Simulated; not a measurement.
# I4Ca4O2, PBE: a self-consistent calculation at fixed positions

Program: an electronic-structure code (development build), plane waves with its own PAW datasets. The cell is a known structure type with other elements put in, then strained and with its atoms displaced. It was generated, and needn't be a real material.

## Input

Lengths are in Å, energies in eV and positions fractional. Keys for the starting density, mixing and convergence are left out.

```yaml
crystal:
  lattice:
    - [-0.148729, 0.070036, 6.284141]
    - [7.357471, 0.10491, -0.170264]
    - [3.844779, 6.254739, -3.157136]
  atoms:
    - { symbol: I, position: [0.873729, 0.274237, 0.709386] }
    - { symbol: I, position: [0.148366, 0.689239, 0.307826] }
    - { symbol: I, position: [0.652064, 0.026317, 0.299916] }
    - { symbol: I, position: [0.343764, 0.99285, 0.691766] }
    - { symbol: Ca, position: [0.575755, 0.57964, 0.176049] }
    - { symbol: Ca, position: [0.39461, 0.409636, 0.815557] }
    - { symbol: Ca, position: [0.883651, 0.782426, 0.812779] }
    - { symbol: Ca, position: [0.095553, 0.235605, 0.184269] }
    - { symbol: O, position: [0.267057, 0.494521, 0.996643] }
    - { symbol: O, position: [0.761481, 0.488314, 0.01077] }
kpoints:
  mp_grid: { grid: [3, 3, 3], shift: [0.5, 0.5, 0.0] }
magnetization:
  spin_polarized: false
scf:
  occupations: { method: fermi_dirac, width: 0.0728 }
  lower_state_search: "off"
hamiltonian:
  pseudopotentials: { kind: paw }
  xc: pbe
basis:
  ecutwfc: 420
```

## Result

- Free energy: -38469.3905 eV per cell, -3846.9391 eV per atom (its zero depends on the PAW datasets)
- Energy extrapolated to zero smearing: -38469.3905 eV per cell
- Valence electrons: 120
- k-points at the start of the run: 14
- Spin: not polarised

Electrons near each atom are the smooth valence density's integral over a sphere (radii in Å: I 1.40, Ca 1.40, O 0.95). The spheres may overlap, only waves up to 11 Å⁻¹ are summed, and the values aren't ionic charges.

| Atom | Electrons |
|---|---|
| I 1 | 15.16 |
| I 2 | 15.15 |
| I 3 | 15.17 |
| I 4 | 15.16 |
| Ca 5 | 8.48 |
| Ca 6 | 8.45 |
| Ca 7 | 8.42 |
| Ca 8 | 8.47 |
| O 9 | 5.64 |
| O 10 | 5.61 |

Long-wave Fourier components of the smooth valence density, as its integral over the cell times exp(-iG·r), in electrons:

| h k l | d, Å | Re | Im |
|---|---|---|---|
| 0 1 1 | 6.415 | -7.43 | 2.65 |
| 0 1 0 | 6.250 | -1.82 | -3.96 |
| 0 0 1 | 6.234 | 6.30 | 0.19 |
| 1 0 0 | 5.660 | 1.34 | -1.93 |
| 1 0 -1 | 5.555 | -2.01 | -0.08 |
| 1 -1 -1 | 4.889 | 7.03 | -3.52 |
| 1 1 0 | 4.666 | 1.96 | 2.05 |
| 1 -1 -2 | 3.850 | 15.4 | -1.93 |
| 1 -1 0 | 3.844 | -14.6 | 4.89 |
| 1 1 1 | 3.802 | 17.6 | -2.11 |
| 0 2 1 | 3.675 | -23.1 | 1.27 |
| 1 1 -1 | 3.672 | -16.8 | 0.16 |
| 0 1 2 | 3.665 | -33.8 | 1.49 |
| 0 1 -1 | 3.572 | -33.2 | -4.51 |

This state isn't known to be the ground state.
